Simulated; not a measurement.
# SrBi2O6, PBEsol: a self-consistent calculation at fixed positions

Program: an electronic-structure code (development build), plane waves with its own PAW datasets. The cell is strained, with displaced atoms. It was generated, and needn't be a real material.

## Input

Lengths are in Å, energies in eV and positions fractional. Keys for the starting density, mixing and convergence are left out.

```yaml
crystal:
  lattice:
    - [2.744532, 4.761962, 0.036919]
    - [-2.750456, 4.765382, 0.029531]
    - [0.00712, 0.036976, 5.333815]
  atoms:
    - { symbol: Sr, position: [0.02997, 0.96316, 0.007261] }
    - { symbol: Bi, position: [0.338298, 0.354146, 0.507369] }
    - { symbol: Bi, position: [0.681033, 0.660899, 0.485492] }
    - { symbol: O, position: [0.669325, 0.347112, 0.29107] }
    - { symbol: O, position: [0.006081, 0.645479, 0.288608] }
    - { symbol: O, position: [0.420035, 0.994195, 0.238043] }
    - { symbol: O, position: [0.016311, 0.376114, 0.722299] }
    - { symbol: O, position: [0.397913, 0.571762, 0.719226] }
    - { symbol: O, position: [0.648692, 0.948597, 0.750194] }
kpoints:
  mp_grid: { grid: [4, 4, 4], shift: [0.0, 0.0, 0.5] }
magnetization:
  spin_polarized: false
scf:
  occupations: { method: fermi_dirac, width: 0.0939 }
  lower_state_search: "off"
hamiltonian:
  pseudopotentials: { kind: paw }
  xc: pbesol
basis:
  ecutwfc: 420
```

## Result

- Free energy: -31336.9466 eV per cell, -3481.8830 eV per atom (its zero depends on the PAW datasets)
- Energy extrapolated to zero smearing: -31336.9464 eV per cell
- Valence electrons: 76
- k-points at the start of the run: 32
- Spin: not polarised

Electrons near each atom are the smooth valence density's integral over a sphere (radii in Å: Sr 1.40, Bi 1.40, O 0.95). The spheres may overlap, only waves up to 11 Å⁻¹ are summed, and the values aren't ionic charges.

| Atom | Electrons |
|---|---|
| Sr 1 | 8.05 |
| Bi 2 | 13.51 |
| Bi 3 | 13.27 |
| O 4 | 5.65 |
| O 5 | 5.73 |
| O 6 | 5.54 |
| O 7 | 5.65 |
| O 8 | 5.81 |
| O 9 | 5.56 |

Long-wave Fourier components of the smooth valence density, as its integral over the cell times exp(-iG·r), in electrons:

| h k l | d, Å | Re | Im |
|---|---|---|---|
| 0 0 1 | 5.333 | -20.1 | -0.64 |
| 1 1 0 | 4.763 | -8.81 | 3.21 |
| 0 1 0 | 4.763 | -10.4 | 2.50 |
| 1 0 0 | 4.757 | -7.72 | 1.86 |
| 1 1 1 | 3.578 | 11.7 | -2.12 |
| 1 0 1 | 3.567 | 15.1 | -2.41 |
| 0 1 1 | 3.561 | 19.8 | -1.33 |
| 0 1 -1 | 3.544 | 18.0 | 3.59 |
| 1 0 -1 | 3.534 | 10.8 | -1.84 |
| 1 1 -1 | 3.528 | 13.3 | -0.55 |
| 1 2 0 | 2.751 | 2.67 | -4.11 |
| 2 1 0 | 2.748 | 9.88 | -1.50 |
| 1 -1 0 | 2.748 | 7.57 | 0.16 |
| 0 0 2 | 2.667 | -5.40 | 0.63 |

This state isn't known to be the ground state.
